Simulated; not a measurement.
# EuBi2Mg2, PBE: a self-consistent calculation at fixed positions

Program: an electronic-structure code (development build), plane waves with its own PAW datasets. The cell is strained, with displaced atoms. It was generated, and needn't be a real material.

## Input

Lengths are in Å, energies in eV and positions fractional. Keys for the starting density, mixing and convergence are left out.

```yaml
crystal:
  lattice:
    - [4.685482, 0.081286, -0.044577]
    - [-2.272345, 4.204283, 0.010588]
    - [-0.073209, -0.022188, 7.697269]
  atoms:
    - { symbol: Eu, position: [0.016379, 0.024613, 0.98425] }
    - { symbol: Bi, position: [0.612102, 0.352669, 0.24842] }
    - { symbol: Bi, position: [0.307718, 0.628907, 0.731843] }
    - { symbol: Mg, position: [0.629548, 0.2969, 0.641617] }
    - { symbol: Mg, position: [0.313907, 0.675816, 0.357672] }
kpoints:
  mp_grid: { grid: [4, 4, 3], shift: [0.0, 0.0, 0.0] }
magnetization:
  spin_polarized: false
scf:
  occupations: { method: fermi_dirac }
  lower_state_search: "off"
hamiltonian:
  pseudopotentials: { kind: paw }
  xc: pbe
basis:
  ecutwfc: 420
```

## Result

- Free energy: -37402.6752 eV per cell, -7480.5350 eV per atom (its zero depends on the PAW datasets)
- Energy extrapolated to zero smearing: -37402.1970 eV per cell
- Valence electrons: 67
- k-points at the start of the run: 26
- Spin: not polarised

Electrons near each atom are the smooth valence density's integral over a sphere (radii in Å: Eu 1.40, Bi 1.40, Mg 1.40). The spheres may overlap, only waves up to 11 Å⁻¹ are summed, and the values aren't ionic charges.

| Atom | Electrons |
|---|---|
| Eu 1 | 14.71 |
| Bi 2 | 13.05 |
| Bi 3 | 13.08 |
| Mg 4 | 8.91 |
| Mg 5 | 8.92 |

Long-wave Fourier components of the smooth valence density, as its integral over the cell times exp(-iG·r), in electrons:

| h k l | d, Å | Re | Im |
|---|---|---|---|
| 0 0 1 | 7.696 | 2.11 | 1.38 |
| 0 1 0 | 4.243 | -7.66 | -3.24 |
| 1 0 0 | 4.160 | -8.36 | -5.86 |
| 1 -1 0 | 4.043 | -2.21 | -1.23 |
| 0 0 2 | 3.848 | -11.6 | -0.17 |
| 0 1 -1 | 3.724 | 19.0 | -3.57 |
| 0 1 1 | 3.708 | 11.9 | -1.05 |
| 1 0 -1 | 3.689 | 11.2 | -2.49 |
| 1 0 1 | 3.630 | 21.9 | 4.09 |
| 1 -1 -1 | 3.599 | 25.3 | 1.54 |
| 1 -1 1 | 3.559 | 8.59 | -1.48 |
| 0 1 -2 | 2.858 | 30.7 | -2.62 |
| 1 0 -2 | 2.852 | 9.06 | -3.17 |
| 0 1 2 | 2.843 | 8.41 | 1.32 |

This state isn't known to be the ground state.
